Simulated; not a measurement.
# SiNbRh, r2SCAN: a self-consistent calculation at fixed positions

Program: an electronic-structure code (development build), plane waves with its own PAW datasets. The cell is a known structure type with other elements put in, then strained and with its atoms displaced. It was generated, and needn't be a real material.

## Input

Lengths are in Å, energies in eV and positions fractional. Keys for the starting density, mixing and convergence are left out.

```yaml
crystal:
  lattice:
    - [-0.013966, 2.803778, 2.838978]
    - [2.806216, -0.006103, 2.831114]
    - [2.837306, 2.827004, -0.037192]
  atoms:
    - { symbol: Si, position: [0.297246, 0.202703, 0.24245] }
    - { symbol: Nb, position: [0.096994, 0.9866, 0.97822] }
    - { symbol: Rh, position: [0.45028, 0.583284, 0.526608] }
kpoints:
  mp_grid: { grid: [6, 6, 5], shift: [0.5, 0.5, 0.0] }
magnetization:
  spin_polarized: false
scf:
  occupations: { method: fermi_dirac }
  lower_state_search: "off"
hamiltonian:
  pseudopotentials: { kind: paw }
  xc: r2scan
basis:
  ecutwfc: 500
```

## Result

- Free energy: -11616.8808 eV per cell, -3872.2936 eV per atom (its zero depends on the PAW datasets)
- Energy extrapolated to zero smearing: -11616.8495 eV per cell
- Valence electrons: 34
- k-points at the start of the run: 90
- Spin: not polarised

Electrons near each atom are the smooth valence density's integral over a sphere (radii in Å: Si 1.40, Nb 1.40, Rh 1.40). The spheres may overlap, only waves up to 11 Å⁻¹ are summed, and the values aren't ionic charges.

| Atom | Electrons |
|---|---|
| Si 1 | 4.86 |
| Nb 2 | 11.80 |
| Rh 3 | 16.92 |

Long-wave Fourier components of the smooth valence density, as the integral over the cell of the density times exp(-iG·r), in electrons:

| h k l | d, Å | Re | Im |
|---|---|---|---|
| 0 0 1 | 3.307 | -3.92 | 1.52 |
| 1 0 0 | 3.271 | -5.23 | -9.21 |
| 0 1 0 | 3.259 | -2.10 | 5.11 |
| 1 1 1 | 3.250 | -3.91 | 2.81 |
| 1 1 0 | 2.853 | 14.6 | -5.44 |
| 0 1 1 | 2.828 | 13.1 | -5.50 |
| 1 0 1 | 2.818 | 14.7 | -1.15 |
| 1 0 -1 | 2.025 | 8.88 | 0.49 |
| 0 1 -1 | 2.015 | 10.1 | -2.54 |
| 1 1 2 | 2.002 | 9.18 | -4.32 |
| 2 1 1 | 1.995 | 8.59 | -3.50 |
| 1 2 1 | 1.993 | 7.51 | -6.20 |
| 1 -1 0 | 1.990 | 7.25 | 2.48 |
| 1 1 -1 | 1.731 | -2.88 | -1.27 |

This state isn't known to be the ground state.
